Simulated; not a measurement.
# Bi2Te2S, a composed functional: a self-consistent calculation at fixed positions

Program: an electronic-structure code (development build), plane waves with its own PAW datasets. The cell is strained, with displaced atoms. It was generated, and needn't be a real material.

## Input

Lengths are in Å, energies in eV and positions fractional. Keys for the starting density, mixing and convergence are left out.

```yaml
crystal:
  lattice:
    - [4.317511, 0.104689, -0.057674]
    - [-2.068092, 3.397788, 0.085393]
    - [-2.263221, 1.250208, 9.772009]
  atoms:
    - { symbol: Bi, position: [0.174167, 0.007805, 0.310636] }
    - { symbol: Bi, position: [0.850186, 0.126209, 0.67095] }
    - { symbol: Te, position: [0.790819, 0.268084, 0.184586] }
    - { symbol: Te, position: [0.252457, 0.715457, 0.815622] }
    - { symbol: S, position: [0.531627, 0.482233, 0.497401] }
kpoints:
  mp_grid: { grid: [5, 5, 2], shift: [0.5, 0.0, 0.0] }
magnetization:
  spin_polarized: false
scf:
  occupations: { method: fermi_dirac }
  lower_state_search: "off"
hamiltonian:
  pseudopotentials: { kind: paw }
  xc: { exchange: pbe, correlation: pbe }
basis:
  ecutwfc: 420
```

## Result

- Free energy: -39652.3698 eV per cell, -7930.4740 eV per atom (its zero depends on the PAW datasets)
- Energy extrapolated to zero smearing: -39652.3590 eV per cell
- Valence electrons: 68
- k-points at the start of the run: 26
- Spin: not polarised

Electrons near each atom are the smooth valence density's integral over a sphere (radii in Å: Bi 1.40, Te 1.40, S 1.32). The spheres may overlap, only waves up to 11 Å⁻¹ are summed, and the values aren't ionic charges.

| Atom | Electrons |
|---|---|
| Bi 1 | 13.10 |
| Bi 2 | 12.93 |
| Te 3 | 14.47 |
| Te 4 | 14.28 |
| S 5 | 5.36 |

Long-wave Fourier components of the smooth valence density, as its integral over the cell times exp(-iG·r), in electrons:

| h k l | d, Å | Re | Im |
|---|---|---|---|
| 0 0 1 | 9.718 | -5.30 | -0.78 |
| 0 0 2 | 4.859 | -27.1 | -1.48 |
| 1 0 0 | 3.709 | 9.15 | -0.44 |
| 1 0 -1 | 3.631 | -5.14 | 0.44 |
| 1 -1 -1 | 3.565 | 3.60 | 6.69 |
| 1 -1 0 | 3.439 | -14.5 | 4.03 |
| 0 1 0 | 3.409 | 8.51 | -7.23 |
| 0 1 1 | 3.378 | -18.0 | -0.20 |
| 1 0 1 | 3.320 | 5.25 | -2.92 |
| 1 -1 -2 | 3.262 | 2.46 | -7.06 |
| 0 0 3 | 3.239 | -5.62 | 2.74 |
| 1 0 -2 | 3.159 | -34.8 | 5.96 |
| 0 1 -1 | 3.076 | 8.40 | 6.49 |
| 0 1 2 | 3.010 | -27.4 | 3.11 |

This state isn't known to be the ground state.
